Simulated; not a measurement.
# Tl4O8, r2SCAN: a self-consistent calculation at fixed positions

Program: an electronic-structure code (development build), plane waves with its own PAW datasets. The cell is a known structure type with other elements put in, then strained and with its atoms displaced. It was generated, and needn't be a real material.

## Input

Lengths are in Å, energies in eV and positions fractional. Keys for the starting density, mixing and convergence are left out.

```yaml
crystal:
  lattice:
    - [11.756444, 0.014612, 0.11232]
    - [0.004283, 3.368891, 0.020464]
    - [-1.215585, 0.041735, 6.86724]
  atoms:
    - { symbol: Tl, position: [0.109851, 0.226869, 0.397974] }
    - { symbol: Tl, position: [0.902473, 0.741037, 0.576733] }
    - { symbol: Tl, position: [0.607169, 0.223893, 0.657298] }
    - { symbol: Tl, position: [0.402128, 0.776689, 0.336392] }
    - { symbol: O, position: [0.510889, 0.229357, 0.398569] }
    - { symbol: O, position: [0.487756, 0.755233, 0.650742] }
    - { symbol: O, position: [0.91105, 0.246523, 0.771537] }
    - { symbol: O, position: [0.100712, 0.740548, 0.210673] }
    - { symbol: O, position: [0.910376, 0.229582, 0.407156] }
    - { symbol: O, position: [0.082648, 0.748054, 0.594162] }
    - { symbol: O, position: [0.298784, 0.258319, 0.456] }
    - { symbol: O, position: [0.737358, 0.759991, 0.544485] }
kpoints:
  mp_grid: { grid: [2, 5, 3], shift: [0.5, 0.0, 0.0] }
magnetization:
  spin_polarized: false
scf:
  occupations: { method: fermi_dirac, width: 0.1111 }
  lower_state_search: "off"
hamiltonian:
  pseudopotentials: { kind: paw }
  xc: r2scan
basis:
  ecutwfc: 500
```

## Result

- Free energy: -50358.3980 eV per cell, -4196.5332 eV per atom (its zero depends on the PAW datasets)
- Energy extrapolated to zero smearing: -50358.1435 eV per cell
- Valence electrons: 100
- k-points at the start of the run: 15
- Spin: not polarised

Electrons near each atom are the smooth valence density's integral over a sphere (radii in Å: Tl 1.40, O 0.95). The spheres may overlap, only waves up to 11 Å⁻¹ are summed, and the values aren't ionic charges.

| Atom | Electrons |
|---|---|
| Tl 1 | 11.42 |
| Tl 2 | 11.85 |
| Tl 3 | 11.40 |
| Tl 4 | 11.36 |
| O 5 | 5.74 |
| O 6 | 5.56 |
| O 7 | 5.44 |
| O 8 | 5.48 |
| O 9 | 5.60 |
| O 10 | 5.55 |
| O 11 | 5.49 |
| O 12 | 5.57 |

Long-wave Fourier components of the smooth valence density, as its integral over the cell times exp(-iG·r), in electrons:

| h k l | d, Å | Re | Im |
|---|---|---|---|
| 1 0 0 | 11.596 | 5.81 | -0.14 |
| 0 0 1 | 6.878 | -57.0 | -0.30 |
| 1 0 -1 | 6.397 | 21.9 | -0.49 |
| 2 0 0 | 5.798 | 21.7 | 1.52 |
| 1 0 1 | 5.529 | -23.6 | -2.19 |
| 2 0 -1 | 4.844 | -9.91 | -4.22 |
| 2 0 1 | 4.112 | -7.07 | -1.37 |
| 3 0 0 | 3.865 | -7.73 | -1.71 |
| 3 0 -1 | 3.635 | 24.4 | -2.00 |
| 1 0 -2 | 3.456 | -9.35 | 2.86 |
| 0 0 2 | 3.439 | 2.50 | -0.02 |
| 0 1 0 | 3.369 | 4.37 | -0.01 |
| 1 1 0 | 3.239 | -0.27 | 1.31 |
| 1 -1 0 | 3.231 | -3.41 | -0.79 |

This state isn't known to be the ground state.
